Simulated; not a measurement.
# Au2O2Ni, PBE: a self-consistent calculation at fixed positions

Program: an electronic-structure code (development build), plane waves with its own PAW datasets. The cell is a known structure type with other elements put in, then strained and with its atoms displaced. It was generated, and needn't be a real material.

## Input

Lengths are in Å, energies in eV and positions fractional. Keys for the starting density, mixing and convergence are left out.

```yaml
crystal:
  lattice:
    - [2.829017, 0.039402, 0.031613]
    - [-1.380385, 2.452009, -0.065025]
    - [-1.316039, 0.647625, 7.790691]
  atoms:
    - { symbol: Au, position: [0.208357, 0.781989, 0.643104] }
    - { symbol: Au, position: [0.780724, 0.206606, 0.355493] }
    - { symbol: O, position: [0.373388, 0.622147, 0.12483] }
    - { symbol: O, position: [0.625601, 0.376264, 0.872528] }
    - { symbol: Ni, position: [0.007632, 0.000133, 0.000175] }
kpoints:
  mp_grid: { grid: [7, 7, 3], shift: [0.0, 0.5, 0.0] }
magnetization:
  spin_polarized: false
scf:
  occupations: { method: fermi_dirac }
  lower_state_search: "off"
hamiltonian:
  pseudopotentials: { kind: paw }
  xc: pbe
basis:
  ecutwfc: 420
```

## Result

- Free energy: -33268.7630 eV per cell, -6653.7526 eV per atom (its zero depends on the PAW datasets)
- Energy extrapolated to zero smearing: -33268.7183 eV per cell
- Valence electrons: 68
- k-points at the start of the run: 74
- Spin: not polarised

Electrons near each atom are the smooth valence density's integral over a sphere (radii in Å: Au 1.40, O 0.95, Ni 1.38). The spheres may overlap, only waves up to 11 Å⁻¹ are summed, and the values aren't ionic charges.

| Atom | Electrons |
|---|---|
| Au 1 | 17.94 |
| Au 2 | 17.94 |
| O 3 | 5.68 |
| O 4 | 5.67 |
| Ni 5 | 18.84 |

Long-wave Fourier components of the smooth valence density, as its integral over the cell times exp(-iG·r), in electrons:

| h k l | d, Å | Re | Im |
|---|---|---|---|
| 0 0 1 | 7.817 | 3.39 | -0.05 |
| 0 0 2 | 3.908 | 8.32 | -0.09 |
| 0 0 3 | 2.606 | 25.3 | 0.06 |
| 1 0 0 | 2.471 | 11.2 | -0.45 |
| 0 1 0 | 2.466 | 11.2 | 0.12 |
| 1 0 -1 | 2.431 | -4.83 | -1.07 |
| 1 -1 -1 | 2.402 | 10.5 | -0.52 |
| 0 1 1 | 2.397 | -4.86 | -0.70 |
| 1 -1 0 | 2.393 | -4.51 | -0.53 |
| 0 1 -1 | 2.309 | 15.4 | 0.37 |
| 1 0 1 | 2.288 | 15.3 | -0.23 |
| 1 -1 -2 | 2.210 | 15.1 | -0.49 |
| 1 0 -2 | 2.196 | 30.7 | -0.20 |
| 1 -1 1 | 2.189 | 30.8 | -0.47 |

This state isn't known to be the ground state.
